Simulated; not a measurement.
# ScAu, PBE0: a self-consistent calculation at fixed positions

Program: an electronic-structure code (development build), plane waves with its own PAW datasets. The cell is strained, with displaced atoms. It was generated, and needn't be a real material.

## Input

Lengths are in Å, energies in eV and positions fractional. Keys for the starting density, mixing and convergence are left out.

```yaml
crystal:
  lattice:
    - [3.332226, -0.013981, 0.027079]
    - [-0.013981, 3.37264, -0.032666]
    - [0.027079, -0.032666, 3.344254]
  atoms:
    - { symbol: Sc, position: [0.426163, 0.428766, 0.535661] }
    - { symbol: Au, position: [0.938437, 0.918157, 0.053755] }
kpoints:
  mp_grid: { grid: [3, 3, 3], shift: [0, 0, 0] }
magnetization:
  spin_polarized: false
scf:
  occupations: { method: methfessel_paxton, width: 0.0436 }
hamiltonian:
  pseudopotentials: { kind: paw }
  xc: pbe0
basis:
  ecutwfc: 420
```

## Result

The hybrid ran on the mesh above. Its free energy and density were then corrected to a 5×5×5 mesh, by adding the change that a PBE run showed between the two meshes.

- Free energy: -15286.9756 eV per cell, -7643.4878 eV per atom (its zero depends on the PAW datasets)
- Valence electrons: 30
- k-points at the start of the run: 14
- Spin: not polarised

Electrons near each atom are the smooth valence density's integral over a sphere (radii in Å: Sc 1.40, Au 1.40). The spheres may overlap, only waves up to 11 Å⁻¹ are summed, and the values aren't ionic charges.

| Atom | Electrons |
|---|---|
| Sc 1 | 9.50 |
| Au 2 | 18.01 |

Long-wave Fourier components of the smooth valence density, as its integral over the cell times exp(-iG·r), in electrons:

| h k l | d, Å | Re | Im |
|---|---|---|---|
| 0 1 0 | 3.372 | 5.04 | 3.38 |
| 0 0 1 | 3.344 | 5.47 | -2.76 |
| 1 0 0 | 3.332 | 5.79 | 1.78 |
| 0 1 -1 | 2.397 | 9.96 | 10.0 |
| 1 -1 0 | 2.380 | 14.0 | -1.07 |
| 1 0 1 | 2.379 | 13.9 | 1.62 |
| 1 1 0 | 2.361 | 8.60 | 10.9 |
| 0 1 1 | 2.352 | 13.6 | 2.66 |
| 1 0 -1 | 2.341 | 10.5 | 9.02 |
| 1 -1 1 | 1.962 | 2.11 | -2.20 |
| 1 1 -1 | 1.930 | 0.49 | 2.64 |
| 1 1 1 | 1.926 | 2.50 | 1.02 |
| 1 -1 -1 | 1.916 | 2.57 | 0.43 |
| 0 2 0 | 1.686 | 4.48 | 6.66 |

A later search on this cell and these settings reached a state 12 meV per atom lower, so the state above isn't the ground state.
